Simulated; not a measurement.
# IrRuLi2Sn8, a composed functional: a self-consistent calculation at fixed positions

Program: an electronic-structure code (development build), plane waves with its own PAW datasets. The cell is a crystal's, with a point defect. It was generated, and needn't be a real material.

## Input

Lengths are in Å, energies in eV and positions fractional. Keys for the starting density, mixing and convergence are left out.

```yaml
crystal:
  lattice:
    - [0.002802, 6.642054, 0.140153]
    - [6.533734, 0.002802, -0.003567]
    - [3.271339, 3.201797, -5.499769]
  atoms:
    - { symbol: Ir, position: [0.235049, 0.272641, 0.502783] }
    - { symbol: Ru, position: [0.748294, 0.759114, 0.466842] }
    - { symbol: Li, position: [0.995778, 0.976231, 0.02285] }
    - { symbol: Li, position: [0.488213, 0.528257, 0.98237] }
    - { symbol: Sn, position: [0.726549, 0.507783, 0.240651] }
    - { symbol: Sn, position: [0.516319, 0.054632, 0.261611] }
    - { symbol: Sn, position: [0.04371, 0.196794, 0.264952] }
    - { symbol: Sn, position: [0.170966, 0.702329, 0.269396] }
    - { symbol: Sn, position: [0.763856, 0.291747, 0.776259] }
    - { symbol: Sn, position: [0.950698, 0.787453, 0.746157] }
    - { symbol: Sn, position: [0.520917, 0.951881, 0.704867] }
    - { symbol: Sn, position: [0.291011, 0.464657, 0.718601] }
kpoints:
  mp_grid: { grid: [3, 3, 3], shift: [0.5, 0.5, 0.0] }
magnetization:
  spin_polarized: false
scf:
  occupations: { method: methfessel_paxton, width: 0.0852 }
  lower_state_search: "off"
hamiltonian:
  pseudopotentials: { kind: paw }
  xc: { exchange: { rpw86: 0.2, b88: 0.8 }, correlation: pbe }
basis:
  ecutwfc: 420
```

## Result

- Free energy: -66694.9796 eV per cell, -5557.9150 eV per atom (its zero depends on the PAW datasets)
- Energy extrapolated to zero smearing: -66694.9792 eV per cell
- Valence electrons: 151
- k-points at the start of the run: 14
- Spin: not polarised

Electrons near each atom are the smooth valence density's integral over a sphere (radii in Å: Ir 1.40, Ru 1.40, Li 1.40, Sn 1.40). The spheres may overlap, only waves up to 11 Å⁻¹ are summed, and the values aren't ionic charges.

| Atom | Electrons |
|---|---|
| Ir 1 | 16.05 |
| Ru 2 | 15.31 |
| Li 3 | 3.04 |
| Li 4 | 3.05 |
| Sn 5 | 12.34 |
| Sn 6 | 12.38 |
| Sn 7 | 12.36 |
| Sn 8 | 12.36 |
| Sn 9 | 12.32 |
| Sn 10 | 12.33 |
| Sn 11 | 12.37 |
| Sn 12 | 12.36 |

Long-wave Fourier components of the smooth valence density, as its integral over the cell times exp(-iG·r), in electrons:

| h k l | d, Å | Re | Im |
|---|---|---|---|
| 1 0 0 | 5.811 | 2.29 | 3.98 |
| 0 1 1 | 5.637 | -2.74 | -2.17 |
| 0 1 0 | 5.632 | -2.09 | -2.01 |
| 1 0 1 | 5.596 | -1.38 | 0.66 |
| 0 0 1 | 5.564 | -29.6 | -3.35 |
| 1 1 1 | 4.658 | 10.1 | -2.22 |
| 1 -1 0 | 4.654 | 7.84 | 0.93 |
| 1 -1 -1 | 3.625 | -9.24 | -7.61 |
| 1 1 0 | 3.624 | -20.1 | 7.22 |
| 1 1 2 | 3.522 | -14.7 | -0.68 |
| 1 -1 1 | 3.517 | -24.5 | -6.16 |
| 2 0 1 | 3.319 | -3.68 | 2.18 |
| 1 0 -1 | 3.299 | 3.26 | 9.26 |
| 0 2 1 | 3.267 | -11.8 | -4.54 |

This state isn't known to be the ground state.
